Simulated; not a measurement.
# Tl2S4In2, r2SCAN: a self-consistent calculation at fixed positions

Program: an electronic-structure code (development build), plane waves with its own PAW datasets. The cell is a slab in vacuum. It was generated, and needn't be a real material.

## Input

Lengths are in Å, energies in eV and positions fractional. Keys for the starting density, mixing and convergence are left out.

```yaml
crystal:
  lattice:
    - [15.843909, 0.0, 0.0]
    - [-0.520172, -3.879708, 0.0]
    - [0.0, 0.0, 10.412821]
  atoms:
    - { symbol: Tl, position: [0.523019, 0.157286, 0.1504] }
    - { symbol: S, position: [0.704235, 0.712711, 0.191457] }
    - { symbol: S, position: [0.376442, 0.532249, 0.270585] }
    - { symbol: S, position: [0.863102, 0.342496, 0.035426] }
    - { symbol: S, position: [0.19085, 0.946904, 0.250902] }
    - { symbol: Tl, position: [0.998143, 0.845541, 0.066723] }
    - { symbol: In, position: [0.806856, 0.311813, 0.277028] }
    - { symbol: In, position: [0.266058, 0.46963, 0.122768] }
kpoints:
  mp_grid: { grid: [2, 5, 1], shift: [0.0, 0.0, 0.0] }
magnetization:
  spin_polarized: false
scf:
  occupations: { method: fermi_dirac, width: 0.0353 }
  lower_state_search: "off"
hamiltonian:
  pseudopotentials: { kind: paw }
  xc: r2scan
basis:
  ecutwfc: 500
```

## Result

- Free energy: -37761.8613 eV per cell, -4720.2327 eV per atom (its zero depends on the PAW datasets)
- Energy extrapolated to zero smearing: -37761.8233 eV per cell
- Valence electrons: 76
- k-points at the start of the run: 6
- Spin: not polarised

Electrons near each atom are the smooth valence density's integral over a sphere (radii in Å: Tl 1.40, S 1.32, In 1.40). The spheres may overlap, only waves up to 11 Å⁻¹ are summed, and the values aren't ionic charges.

| Atom | Electrons |
|---|---|
| Tl 1 | 11.10 |
| S 2 | 5.11 |
| S 3 | 5.17 |
| S 4 | 5.09 |
| S 5 | 5.07 |
| Tl 6 | 11.15 |
| In 7 | 11.26 |
| In 8 | 11.40 |

Long-wave Fourier components of the smooth valence density, as the integral over the cell of the density times exp(-iG·r), in electrons:

| h k l | d, Å | Re | Im |
|---|---|---|---|
| 1 0 0 | 15.703 | 3.39 | 1.78 |
| 0 0 1 | 10.413 | 31.6 | -53.3 |
| 1 0 1 | 8.678 | 6.87 | 1.47 |
| 1 0 -1 | 8.678 | 5.01 | -6.53 |
| 2 0 0 | 7.852 | -6.98 | 11.1 |
| 2 0 1 | 6.269 | 13.9 | 12.7 |
| 2 0 -1 | 6.269 | 1.07 | -8.66 |
| 3 0 0 | 5.234 | -6.42 | 7.51 |
| 0 0 2 | 5.206 | -14.4 | -28.3 |
| 1 0 2 | 4.942 | 4.77 | 0.43 |
| 1 0 -2 | 4.942 | 18.3 | -5.34 |
| 3 0 1 | 4.677 | 6.29 | 20.1 |
| 3 0 -1 | 4.677 | 2.58 | 3.57 |
| 2 0 2 | 4.339 | 11.8 | -6.76 |

This state isn't known to be the ground state.
